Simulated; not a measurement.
# IRbCl2, r2SCAN: a self-consistent calculation at fixed positions

Program: an electronic-structure code (development build), plane waves with its own PAW datasets. The cell is a known structure type with other elements put in, then strained and with its atoms displaced. It was generated, and needn't be a real material.

## Input

Lengths are in Å, energies in eV and positions fractional. Keys for the starting density, mixing and convergence are left out.

```yaml
crystal:
  lattice:
    - [5.455645, -0.020717, -0.003892]
    - [1.78632, 5.175525, -0.012364]
    - [1.797451, 1.271216, 5.036262]
  atoms:
    - { symbol: I, position: [0.476929, 0.499906, 0.529944] }
    - { symbol: Rb, position: [0.978042, 0.016821, 0.038454] }
    - { symbol: Cl, position: [0.305535, 0.322039, 0.289004] }
    - { symbol: Cl, position: [0.768114, 0.674152, 0.655344] }
kpoints:
  mp_grid: { grid: [4, 4, 4], shift: [0.0, 0.0, 0.0] }
magnetization:
  spin_polarized: false
scf:
  occupations: { method: fermi_dirac }
  lower_state_search: "off"
hamiltonian:
  pseudopotentials: { kind: paw }
  xc: r2scan
basis:
  ecutwfc: 500
```

## Result

- Free energy: -12977.6255 eV per cell, -3244.4064 eV per atom (its zero depends on the PAW datasets)
- Energy extrapolated to zero smearing: -12977.6255 eV per cell
- Valence electrons: 40
- k-points at the start of the run: 36
- Spin: not polarised

Electrons near each atom are the smooth valence density's integral over a sphere (radii in Å: I 1.40, Rb 1.40, Cl 1.28). The spheres may overlap, only waves up to 11 Å⁻¹ are summed, and the values aren't ionic charges.

| Atom | Electrons |
|---|---|
| I 1 | 15.08 |
| Rb 2 | 7.42 |
| Cl 3 | 6.25 |
| Cl 4 | 6.24 |

Long-wave Fourier components of the smooth valence density, as its integral over the cell times exp(-iG·r), in electrons:

| h k l | d, Å | Re | Im |
|---|---|---|---|
| 0 0 1 | 5.040 | -11.7 | 0.21 |
| 0 1 0 | 5.026 | -12.3 | -0.74 |
| 1 0 0 | 5.004 | -8.47 | -0.74 |
| 0 1 1 | 4.093 | 11.4 | -5.38 |
| 1 0 1 | 4.092 | 9.70 | -0.66 |
| 1 1 0 | 4.076 | 9.99 | 3.74 |
| 1 1 1 | 4.058 | 1.15 | -1.00 |
| 0 1 -1 | 3.191 | 22.1 | 1.34 |
| 1 -1 0 | 3.181 | 21.5 | 0.86 |
| 1 0 -1 | 3.180 | 20.6 | 2.21 |
| 1 -1 1 | 2.693 | -5.82 | 0.43 |
| 1 1 -1 | 2.688 | -5.88 | -1.55 |
| 1 -1 -1 | 2.687 | -8.93 | 0.41 |
| 1 1 2 | 2.673 | 13.1 | -3.60 |

This state isn't known to be the ground state.
